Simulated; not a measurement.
# Bi2GaIO4, r2SCAN: a self-consistent calculation at fixed positions

Program: an electronic-structure code (development build), plane waves with its own PAW datasets. The cell is a known structure type with other elements put in, then strained and with its atoms displaced. It was generated, and needn't be a real material.

## Input

Lengths are in Å, energies in eV and positions fractional. Keys for the starting density, mixing and convergence are left out.

```yaml
crystal:
  lattice:
    - [3.815075, 0.031283, 0.110058]
    - [0.031283, 3.903546, -0.035446]
    - [0.26714, -0.086037, 9.315827]
  atoms:
    - { symbol: Bi, position: [0.491909, 0.49493, 0.735943] }
    - { symbol: Bi, position: [0.516688, 0.521515, 0.255806] }
    - { symbol: Ga, position: [0.978357, 0.992667, 0.995446] }
    - { symbol: I, position: [0.984349, 0.994395, 0.487561] }
    - { symbol: O, position: [0.47791, 0.991646, 0.854486] }
    - { symbol: O, position: [0.000661, 0.500203, 0.85299] }
    - { symbol: O, position: [0.485739, 0.026328, 0.148639] }
    - { symbol: O, position: [0.024028, 0.50077, 0.148269] }
kpoints:
  mp_grid: { grid: [5, 5, 2], shift: [0.5, 0.0, 0.0] }
magnetization:
  spin_polarized: false
scf:
  occupations: { method: gaussian, width: 0.0962 }
  lower_state_search: "off"
hamiltonian:
  pseudopotentials: { kind: paw }
  xc: r2scan
basis:
  ecutwfc: 500
```

## Result

- Free energy: -38413.1507 eV per cell, -4801.6438 eV per atom (its zero depends on the PAW datasets)
- Energy extrapolated to zero smearing: -38413.1507 eV per cell
- Valence electrons: 84
- k-points at the start of the run: 26
- Spin: not polarised

Electrons near each atom are the smooth valence density's integral over a sphere (radii in Å: Bi 1.40, Ga 1.40, I 1.40, O 0.95). The spheres may overlap, only waves up to 11 Å⁻¹ are summed, and the values aren't ionic charges.

| Atom | Electrons |
|---|---|
| Bi 1 | 12.77 |
| Bi 2 | 12.85 |
| Ga 3 | 11.45 |
| I 4 | 15.18 |
| O 5 | 5.65 |
| O 6 | 5.67 |
| O 7 | 5.66 |
| O 8 | 5.69 |

Long-wave Fourier components of the smooth valence density, as its integral over the cell times exp(-iG·r), in electrons:

| h k l | d, Å | Re | Im |
|---|---|---|---|
| 0 0 1 | 9.303 | 8.69 | -1.07 |
| 0 0 2 | 4.652 | -3.70 | 1.65 |
| 0 1 0 | 3.903 | 2.72 | 1.36 |
| 1 0 0 | 3.810 | 2.71 | 1.12 |
| 0 1 -1 | 3.623 | -1.43 | 0.35 |
| 1 0 1 | 3.599 | 0.36 | -1.51 |
| 0 1 1 | 3.575 | 0.05 | -0.95 |
| 1 0 -1 | 3.457 | -1.60 | -0.45 |
| 0 0 3 | 3.101 | -15.2 | -1.03 |
| 1 0 2 | 3.034 | 33.8 | 5.16 |
| 0 1 -2 | 3.018 | 35.8 | -2.87 |
| 0 1 2 | 2.962 | 32.9 | 3.02 |
| 1 0 -2 | 2.867 | 33.6 | -0.63 |
| 1 1 0 | 2.750 | 14.8 | 1.89 |

This state isn't known to be the ground state.
